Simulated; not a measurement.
# Y2F2O2, a composed functional: a self-consistent calculation at fixed positions

Program: an electronic-structure code (development build), plane waves with its own PAW datasets. The cell is strained, with displaced atoms. It was generated, and needn't be a real material.

## Input

Lengths are in Å, energies in eV and positions fractional. Keys for the starting density, mixing and convergence are left out.

```yaml
crystal:
  lattice:
    - [3.687544, 0.065833, -0.034436]
    - [-1.786759, 3.20624, 0.067236]
    - [-1.881874, 1.142581, 6.362059]
  atoms:
    - { symbol: "Y", position: [0.208472, 0.757866, 0.73304] }
    - { symbol: "Y", position: [0.750387, 0.248613, 0.261016] }
    - { symbol: F, position: [0.397346, 0.604919, 0.1322] }
    - { symbol: F, position: [0.661333, 0.372135, 0.905388] }
    - { symbol: O, position: [0.116056, 0.846201, 0.34158] }
    - { symbol: O, position: [0.849772, 0.122907, 0.651059] }
kpoints:
  mp_grid: { grid: [6, 6, 3], shift: [0.0, 0.0, 0.0] }
magnetization:
  spin_polarized: false
scf:
  occupations: { method: fermi_dirac }
  lower_state_search: "off"
hamiltonian:
  pseudopotentials: { kind: paw }
  xc:
    exchange: { pbe: { weight: 1.0, kappa: 0.496, mu: 0.1064 } }
    correlation: lda
basis:
  ecutwfc: 420
```

## Result

- Free energy: -10390.8266 eV per cell, -1731.8044 eV per atom (its zero depends on the PAW datasets)
- Energy extrapolated to zero smearing: -10390.8266 eV per cell
- Valence electrons: 48
- k-points at the start of the run: 56
- Spin: not polarised

Electrons near each atom are the smooth valence density's integral over a sphere (radii in Å: Y 1.40, F 0.96, O 0.95). The spheres may overlap, only waves up to 11 Å⁻¹ are summed, and the values aren't ionic charges.

| Atom | Electrons |
|---|---|
| Y 1 | 9.03 |
| Y 2 | 9.21 |
| F 3 | 6.80 |
| F 4 | 6.78 |
| O 5 | 5.78 |
| O 6 | 5.77 |

Long-wave Fourier components of the smooth valence density, as its integral over the cell times exp(-iG·r), in electrons:

| h k l | d, Å | Re | Im |
|---|---|---|---|
| 0 0 1 | 6.325 | 1.93 | -1.44 |
| 1 0 0 | 3.206 | 0.36 | 2.32 |
| 0 1 0 | 3.174 | -1.92 | -0.01 |
| 0 0 2 | 3.163 | -13.0 | -0.94 |
| 1 -1 -1 | 3.128 | 0.52 | 0.78 |
| 0 1 1 | 3.093 | -9.88 | 0.37 |
| 1 0 -1 | 3.079 | -8.96 | -0.98 |
| 1 -1 0 | 2.965 | -11.4 | -1.55 |
| 1 0 1 | 2.681 | -9.25 | 3.33 |
| 1 -1 -2 | 2.666 | -8.45 | 1.51 |
| 0 1 -1 | 2.636 | -9.38 | -2.92 |
| 0 1 2 | 2.501 | -0.92 | -1.93 |
| 1 0 -2 | 2.471 | -0.86 | -0.13 |
| 1 -1 1 | 2.389 | 2.11 | -2.14 |

This state isn't known to be the ground state.
